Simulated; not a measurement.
# Mg4Pt2H2, r2SCAN: a self-consistent calculation at fixed positions

Program: an electronic-structure code (development build), plane waves with its own PAW datasets. The cell is a known structure type with other elements put in, at an estimated volume. It was generated, and needn't be a real material.

## Input

Lengths are in Å, energies in eV and positions fractional. Keys for the starting density, mixing and convergence are left out.

```yaml
crystal:
  lattice:
    - [2.039762, 3.53297, 0.0]
    - [-2.039762, 3.53297, 0.0]
    - [0.0, 0.0, 8.191655]
  atoms:
    - { symbol: Mg, position: [0.33333, 0.33334, 0.5782] }
    - { symbol: Mg, position: [0.66666, 0.66667, 0.0782] }
    - { symbol: Mg, position: [0.33333, 0.33334, 0.9218] }
    - { symbol: Mg, position: [0.66667, 0.66667, 0.4218] }
    - { symbol: Pt, position: [0.33333, 0.33334, 0.25] }
    - { symbol: Pt, position: [0.66666, 0.66667, 0.75] }
    - { symbol: H, position: [0.0, 0.0, 0.25] }
    - { symbol: H, position: [0.0, 0.0, 0.75] }
kpoints:
  mp_grid: { grid: [5, 5, 3], shift: [0.0, 0.0, 0.0] }
magnetization:
  spin_polarized: false
scf:
  occupations: { method: fermi_dirac }
  lower_state_search: "off"
hamiltonian:
  pseudopotentials: { kind: paw }
  xc: r2scan
basis:
  ecutwfc: 500
```

## Result

- Free energy: -32811.8729 eV per cell, -4101.4841 eV per atom (its zero depends on the PAW datasets)
- Energy extrapolated to zero smearing: -32811.8411 eV per cell
- Valence electrons: 78
- k-points at the start of the run: 10
- Spin: not polarised

Electrons near each atom are the smooth valence density's integral over a sphere (radii in Å: Mg 1.40, Pt 1.40, H 0.66). The spheres may overlap, only waves up to 11 Å⁻¹ are summed, and the values aren't ionic charges.

| Atom | Electrons |
|---|---|
| Mg 1 | 9.18 |
| Mg 2 | 9.18 |
| Mg 3 | 9.18 |
| Mg 4 | 9.18 |
| Pt 5 | 17.09 |
| Pt 6 | 17.09 |
| H 7 | 0.48 |
| H 8 | 0.48 |

Long-wave Fourier components of the smooth valence density, as its integral over the cell times exp(-iG·r), in electrons:

| h k l | d, Å | Re | Im |
|---|---|---|---|
| 0 0 2 | 4.096 | -11.1 | 0.00 |
| 0 1 0 | 3.533 | -26.3 | 0.00 |
| 1 0 0 | 3.533 | -26.3 | 0.00 |
| 1 1 0 | 3.533 | -26.3 | 0.00 |
| 0 1 1 | 3.244 | -8.29 | 0.00 |
| 0 1 -1 | 3.244 | 8.29 | 0.00 |
| 1 0 1 | 3.244 | -8.29 | 0.00 |
| 1 0 -1 | 3.244 | 8.29 | 0.00 |
| 1 1 1 | 3.244 | 8.29 | 0.00 |
| 1 1 -1 | 3.244 | -8.29 | 0.00 |
| 0 1 2 | 2.675 | 1.02 | 0.00 |
| 0 1 -2 | 2.675 | 1.02 | 0.00 |
| 1 0 2 | 2.675 | 1.02 | 0.00 |
| 1 0 -2 | 2.675 | 1.02 | 0.00 |

This state isn't known to be the ground state.
